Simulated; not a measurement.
# Nd4Cu4Si4, a composed functional +U: a self-consistent calculation at fixed positions

Program: an electronic-structure code (development build), plane waves with its own PAW datasets. The cell is strained, with displaced atoms. It was generated, and needn't be a real material.

## Input

Lengths are in Å, energies in eV and positions fractional. Keys for the starting density, mixing and convergence are left out.

```yaml
crystal:
  lattice:
    - [6.370603, 3.558557, -0.024649]
    - [-2.15729, 3.617023, -0.006229]
    - [-0.017112, -0.023242, 7.858052]
  atoms:
    - { symbol: Nd, position: [0.997144, 0.980672, 0.988693] }
    - { symbol: Nd, position: [0.502366, 0.463717, 0.994586] }
    - { symbol: Nd, position: [0.993282, 0.984313, 0.500196] }
    - { symbol: Nd, position: [0.496217, 0.498219, 0.503093] }
    - { symbol: Cu, position: [0.179587, 0.499217, 0.241815] }
    - { symbol: Cu, position: [0.670562, 0.974215, 0.247861] }
    - { symbol: Cu, position: [0.348265, 0.999484, 0.745644] }
    - { symbol: Cu, position: [0.821344, 0.493701, 0.746323] }
    - { symbol: Si, position: [0.180293, 0.51757, 0.77023] }
    - { symbol: Si, position: [0.656634, 0.038724, 0.746964] }
    - { symbol: Si, position: [0.337817, 0.031823, 0.261535] }
    - { symbol: Si, position: [0.839265, 0.513441, 0.247421] }
kpoints:
  mp_grid: { grid: [3, 4, 3], shift: [0.5, 0.5, 0.0] }
magnetization:
  spin_polarized: false
scf:
  occupations: { method: cold, width: 0.0105 }
hamiltonian:
  pseudopotentials: { kind: paw }
  xc: { exchange: r2scan, correlation: pbe }
  hubbard:
    projectors: all-electron-ortho-atomic
    sites:
      - { species: Cu, l: d, u_eff: 6.07 }
      - { species: Nd, l: f, u_eff: 3.91 }
basis:
  ecutwfc: 500
```

## Result

- Free energy: -58442.1435 eV per cell, -4870.1786 eV per atom (its zero depends on the PAW datasets)
- Energy extrapolated to zero smearing: -58442.1436 eV per cell
- Valence electrons: 148
- k-points at the start of the run: 18
- Spin: not polarised

Electrons near each atom are the smooth valence density's integral over a sphere (radii in Å: Nd 1.40, Cu 1.40, Si 1.40). The spheres may overlap, only waves up to 11 Å⁻¹ are summed, and the values aren't ionic charges.

| Atom | Electrons |
|---|---|
| Nd 1 | 11.53 |
| Nd 2 | 11.54 |
| Nd 3 | 11.50 |
| Nd 4 | 11.53 |
| Cu 5 | 18.75 |
| Cu 6 | 18.76 |
| Cu 7 | 18.89 |
| Cu 8 | 18.77 |
| Si 9 | 3.48 |
| Si 10 | 3.65 |
| Si 11 | 3.48 |
| Si 12 | 3.45 |

Eigenvalues of the Hubbard occupation matrices (for one spin):

- Nd 1 4f: 0.00 0.01 0.01 0.01 0.01 0.65 0.99
- Nd 2 4f: 0.01 0.01 0.01 0.01 0.01 0.65 0.99
- Nd 3 4f: 0.00 0.01 0.01 0.01 0.01 0.68 0.99
- Nd 4 4f: 0.01 0.01 0.01 0.01 0.01 0.65 0.99
- Cu 5 3d: 0.97 0.97 0.98 0.98 0.99
- Cu 6 3d: 0.97 0.97 0.98 0.98 0.99
- Cu 7 3d: 0.97 0.97 0.98 0.98 0.99
- Cu 8 3d: 0.97 0.98 0.98 0.98 0.99

Long-wave Fourier components of the smooth valence density, as its integral over the cell times exp(-iG·r), in electrons:

| h k l | d, Å | Re | Im |
|---|---|---|---|
| 0 0 1 | 7.858 | 0.41 | 1.53 |
| 1 0 0 | 7.294 | -3.98 | 1.44 |
| 1 0 -1 | 5.364 | 2.46 | 1.26 |
| 1 0 1 | 5.328 | -1.06 | -2.44 |
| 0 1 0 | 4.210 | -0.18 | 1.25 |
| 0 0 2 | 3.929 | -38.1 | -1.56 |
| 0 1 -1 | 3.716 | -4.07 | -1.85 |
| 0 1 1 | 3.706 | 2.12 | -1.10 |
| 1 -1 0 | 3.692 | -0.05 | -1.36 |
| 2 0 0 | 3.647 | -4.82 | 3.08 |
| 1 1 0 | 3.602 | -3.60 | 4.25 |
| 1 0 -2 | 3.469 | 3.73 | -1.18 |
| 1 0 2 | 3.449 | 2.79 | 0.04 |
| 1 -1 -1 | 3.342 | -49.7 | 3.96 |

A later search on this cell and these settings reached a state 2.2 meV per atom lower, so the state above isn't the ground state.
